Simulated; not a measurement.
# IrS2, r2SCAN: a self-consistent calculation at fixed positions

Program: an electronic-structure code (development build), plane waves with its own PAW datasets. The cell is a known structure type with other elements put in, at an estimated volume. It was generated, and needn't be a real material.

## Input

Lengths are in Å, energies in eV and positions fractional. Keys for the starting density, mixing and convergence are left out.

```yaml
crystal:
  lattice:
    - [3.46831656, 0.0, 0.0]
    - [-1.73415828, 3.00365089, 0.0]
    - [0.0, 0.0, 4.92245495]
  atoms:
    - { symbol: Ir, position: [0.0, 0.0, 0.0] }
    - { symbol: S, position: [0.33333, 0.66667, 0.2492] }
    - { symbol: S, position: [0.66667, 0.33333, 0.7508] }
kpoints:
  mp_grid: { grid: [6, 6, 4], shift: [0.0, 0.0, 0.0] }
magnetization:
  spin_polarized: false
scf:
  occupations: { method: fermi_dirac }
  lower_state_search: "off"
hamiltonian:
  pseudopotentials: { kind: paw }
  xc: r2scan
basis:
  ecutwfc: 500
```

## Result

- Free energy: -13761.4650 eV per cell, -4587.1550 eV per atom (its zero depends on the PAW datasets)
- Energy extrapolated to zero smearing: -13761.4342 eV per cell
- Valence electrons: 29
- k-points at the start of the run: 24
- Spin: not polarised

Electrons near each atom are the smooth valence density's integral over a sphere (radii in Å: Ir 1.40, S 1.32). The spheres may overlap, only waves up to 11 Å⁻¹ are summed, and the values aren't ionic charges.

| Atom | Electrons |
|---|---|
| Ir 1 | 16.37 |
| S 2 | 5.53 |
| S 3 | 5.53 |

Long-wave Fourier components of the smooth valence density, as the integral over the cell of the density times exp(-iG·r), in electrons:

| h k l | d, Å | Re | Im |
|---|---|---|---|
| 0 0 1 | 4.923 | 13.7 | 0.00 |
| 0 1 0 | 3.004 | 7.38 | 0.00 |
| 1 0 0 | 3.004 | 7.38 | 0.00 |
| 1 -1 0 | 3.004 | 7.38 | 0.00 |
| 0 1 1 | 2.564 | 11.5 | 0.00 |
| 0 1 -1 | 2.564 | 5.08 | 0.00 |
| 1 0 1 | 2.564 | 5.08 | 0.00 |
| 1 0 -1 | 2.564 | 11.5 | 0.00 |
| 1 -1 1 | 2.564 | 11.5 | 0.00 |
| 1 -1 -1 | 2.564 | 5.08 | 0.00 |
| 0 0 2 | 2.461 | 4.62 | 0.00 |
| 0 1 2 | 1.904 | 5.79 | 0.00 |
| 0 1 -2 | 1.904 | 5.75 | 0.00 |
| 1 0 2 | 1.904 | 5.75 | 0.00 |

This state isn't known to be the ground state.
